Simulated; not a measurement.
# Al2C2Se, PBE: a self-consistent calculation at fixed positions

Program: an electronic-structure code (development build), plane waves with its own PAW datasets. The cell is a known structure type with other elements put in, at an estimated volume. It was generated, and needn't be a real material.

## Input

Lengths are in Å, energies in eV and positions fractional. Keys for the starting density, mixing and convergence are left out.

```yaml
crystal:
  lattice:
    - [3.543482, 0.0, 0.0]
    - [-1.771741, 3.068747, 0.0]
    - [0.0, 0.0, 6.10377]
  atoms:
    - { symbol: Al, position: [0.33333, 0.66667, 0.3773] }
    - { symbol: Al, position: [0.66667, 0.33333, 0.6227] }
    - { symbol: C, position: [0.33333, 0.66667, 0.7346] }
    - { symbol: C, position: [0.66667, 0.33333, 0.2654] }
    - { symbol: Se, position: [0.0, 0.0, 0.0] }
kpoints:
  mp_grid: { grid: [6, 6, 3], shift: [0.0, 0.0, 0.5] }
magnetization:
  spin_polarized: false
scf:
  occupations: { method: gaussian, width: 0.2766 }
  lower_state_search: "off"
hamiltonian:
  pseudopotentials: { kind: paw }
  xc: pbe
basis:
  ecutwfc: 420
```

## Result

- Free energy: -7040.9193 eV per cell, -1408.1839 eV per atom (its zero depends on the PAW datasets)
- Energy extrapolated to zero smearing: -7040.8690 eV per cell
- Valence electrons: 30
- k-points at the start of the run: 17
- Spin: not polarised

Electrons near each atom are the smooth valence density's integral over a sphere (radii in Å: Al 1.40, C 1.06, Se 1.40). The spheres may overlap, only waves up to 11 Å⁻¹ are summed, and the values aren't ionic charges.

| Atom | Electrons |
|---|---|
| Al 1 | 2.61 |
| Al 2 | 2.61 |
| C 3 | 3.61 |
| C 4 | 3.61 |
| Se 5 | 14.72 |

Long-wave Fourier components of the smooth valence density, as its integral over the cell times exp(-iG·r), in electrons:

| h k l | d, Å | Re | Im |
|---|---|---|---|
| 0 0 1 | 6.104 | 10.7 | 0.00 |
| 0 1 0 | 3.069 | 7.96 | 0.00 |
| 1 0 0 | 3.069 | 7.96 | 0.00 |
| 1 -1 0 | 3.069 | 7.96 | 0.00 |
| 0 0 2 | 3.052 | 6.34 | 0.00 |
| 0 1 1 | 2.742 | 7.32 | 0.00 |
| 0 1 -1 | 2.742 | 14.0 | 0.00 |
| 1 0 1 | 2.742 | 14.0 | 0.00 |
| 1 0 -1 | 2.742 | 7.32 | 0.00 |
| 1 -1 1 | 2.742 | 7.32 | 0.00 |
| 1 -1 -1 | 2.742 | 14.0 | 0.00 |
| 0 1 2 | 2.164 | 10.3 | 0.00 |
| 0 1 -2 | 2.164 | 9.08 | 0.00 |
| 1 0 2 | 2.164 | 9.08 | 0.00 |

This state isn't known to be the ground state.
